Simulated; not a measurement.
# B4Ir4Ca2, RPBE: a self-consistent calculation at fixed positions

Program: an electronic-structure code (development build), plane waves with its own PAW datasets. The cell is strained, with displaced atoms. It was generated, and needn't be a real material.

## Input

Lengths are in Å, energies in eV and positions fractional. Keys for the starting density, mixing and convergence are left out.

```yaml
crystal:
  lattice:
    - [-0.012741, 4.470305, 2.841757]
    - [-0.001924, -4.468787, 2.839366]
    - [5.200716, -0.007026, -2.853945]
  atoms:
    - { symbol: B, position: [0.344798, 0.670708, 0.954571] }
    - { symbol: B, position: [0.678419, 0.30831, 0.96294] }
    - { symbol: B, position: [0.418353, 0.541935, 0.495079] }
    - { symbol: B, position: [0.073876, 0.955037, 0.500124] }
    - { symbol: Ir, position: [0.398941, 0.384301, 0.801808] }
    - { symbol: Ir, position: [0.623887, 0.644943, 0.240628] }
    - { symbol: Ir, position: [0.315438, 0.880767, 0.694889] }
    - { symbol: Ir, position: [0.115471, 0.628162, 0.272547] }
    - { symbol: Ca, position: [0.993078, 0.972993, 0.977267] }
    - { symbol: Ca, position: [0.743983, 0.211373, 0.471429] }
kpoints:
  mp_grid: { grid: [4, 4, 4], shift: [0.0, 0.0, 0.5] }
magnetization:
  spin_polarized: false
scf:
  occupations: { method: fermi_dirac }
  lower_state_search: "off"
hamiltonian:
  pseudopotentials: { kind: paw }
  xc: rpbe
basis:
  ecutwfc: 420
```

## Result

- Free energy: -52061.6272 eV per cell, -5206.1627 eV per atom (its zero depends on the PAW datasets)
- Energy extrapolated to zero smearing: -52061.5962 eV per cell
- Valence electrons: 100
- k-points at the start of the run: 32
- Spin: not polarised

Electrons near each atom are the smooth valence density's integral over a sphere (radii in Å: B 1.15, Ir 1.40, Ca 1.40). The spheres may overlap, only waves up to 11 Å⁻¹ are summed, and the values aren't ionic charges.

| Atom | Electrons |
|---|---|
| B 1 | 3.89 |
| B 2 | 3.73 |
| B 3 | 3.07 |
| B 4 | 4.20 |
| Ir 5 | 17.52 |
| Ir 6 | 16.86 |
| Ir 7 | 17.34 |
| Ir 8 | 16.87 |
| Ca 9 | 8.62 |
| Ca 10 | 8.67 |

Long-wave Fourier components of the smooth valence density, as the integral over the cell of the density times exp(-iG·r), in electrons:

| h k l | d, Å | Re | Im |
|---|---|---|---|
| 0 0 1 | 5.193 | -1.54 | -0.59 |
| 1 -1 0 | 4.470 | 1.70 | -4.84 |
| 1 0 -1 | 4.364 | -18.6 | 13.2 |
| 0 1 -1 | 4.357 | -19.9 | -16.6 |
| 0 1 0 | 4.347 | -10.0 | 15.1 |
| 1 0 0 | 4.345 | -10.2 | -13.3 |
| 1 -1 -1 | 3.392 | 10.9 | -2.78 |
| 1 -1 1 | 3.384 | 23.0 | 1.96 |
| 1 1 -1 | 2.841 | -0.06 | -3.09 |
| 1 0 -2 | 2.815 | 14.1 | 13.4 |
| 0 1 -2 | 2.811 | 9.25 | -8.68 |
| 0 1 1 | 2.803 | 11.7 | 12.7 |
| 1 0 1 | 2.800 | 16.2 | -11.7 |
| 0 0 2 | 2.597 | -16.3 | 5.51 |

This state isn't known to be the ground state.
